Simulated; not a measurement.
# TlCs2F6Bi, PBE: a self-consistent calculation at fixed positions

Program: an electronic-structure code (development build), plane waves with its own PAW datasets. The cell matches entry 1525834 of the Crystallography Open Database, at 1.009 times its volume per atom.

## Input

Lengths are in Å, energies in eV and positions fractional. Keys for the starting density, mixing and convergence are left out.

```yaml
crystal:
  lattice:
    - [0.0, 4.878356, 4.878356]
    - [4.878356, 0.0, 4.878356]
    - [4.878356, 4.878356, 0.0]
  atoms:
    - { symbol: Tl, position: [0.5, 0.5, 0.5] }
    - { symbol: Cs, position: [0.25, 0.25, 0.25] }
    - { symbol: Cs, position: [0.75, 0.75, 0.75] }
    - { symbol: F, position: [0.77, 0.23, 0.23] }
    - { symbol: F, position: [0.23, 0.77, 0.23] }
    - { symbol: F, position: [0.23, 0.77, 0.77] }
    - { symbol: F, position: [0.77, 0.23, 0.77] }
    - { symbol: F, position: [0.23, 0.23, 0.77] }
    - { symbol: F, position: [0.77, 0.77, 0.23] }
    - { symbol: Bi, position: [0.0, 0.0, 0.0] }
kpoints:
  mp_grid: { grid: [3, 3, 3], shift: [0.0, 0.0, 0.0] }
magnetization:
  spin_polarized: false
scf:
  occupations: { method: fermi_dirac }
  lower_state_search: "off"
hamiltonian:
  pseudopotentials: { kind: paw }
  xc: pbe
basis:
  ecutwfc: 420
```

## Result

- Free energy: -40040.1219 eV per cell, -4004.0122 eV per atom (its zero depends on the PAW datasets)
- Energy extrapolated to zero smearing: -40040.1219 eV per cell
- Valence electrons: 88
- k-points at the start of the run: 4
- Spin: not polarised

Electrons near each atom are the smooth valence density's integral over a sphere (radii in Å: Tl 1.40, Cs 1.40, F 0.96, Bi 1.40). The spheres may overlap, only waves up to 11 Å⁻¹ are summed, and the values aren't ionic charges.

| Atom | Electrons |
|---|---|
| Tl 1 | 11.17 |
| Cs 2 | 6.67 |
| Cs 3 | 6.67 |
| F 4 | 6.68 |
| F 5 | 6.68 |
| F 6 | 6.68 |
| F 7 | 6.68 |
| F 8 | 6.68 |
| F 9 | 6.68 |
| Bi 10 | 12.68 |

Long-wave Fourier components of the smooth valence density, as its integral over the cell times exp(-iG·r), in electrons:

| h k l | d, Å | Re | Im |
|---|---|---|---|
| 0 0 1 | 5.633 | 6.34 | 0.00 |
| 0 1 0 | 5.633 | 6.34 | 0.00 |
| 1 0 0 | 5.633 | 6.34 | 0.00 |
| 1 1 1 | 5.633 | 6.34 | 0.00 |
| 0 1 1 | 4.878 | 23.2 | 0.00 |
| 1 0 1 | 4.878 | 23.2 | 0.00 |
| 1 1 0 | 4.878 | 23.2 | 0.00 |
| 0 1 -1 | 3.450 | 13.4 | 0.00 |
| 1 0 -1 | 3.450 | 13.4 | 0.00 |
| 1 1 2 | 3.450 | 13.4 | 0.00 |
| 1 2 1 | 3.450 | 13.4 | 0.00 |
| 1 -1 0 | 3.450 | 13.4 | 0.00 |
| 2 1 1 | 3.450 | 13.4 | 0.00 |
| 0 1 2 | 2.942 | -0.41 | 0.00 |

This state isn't known to be the ground state.
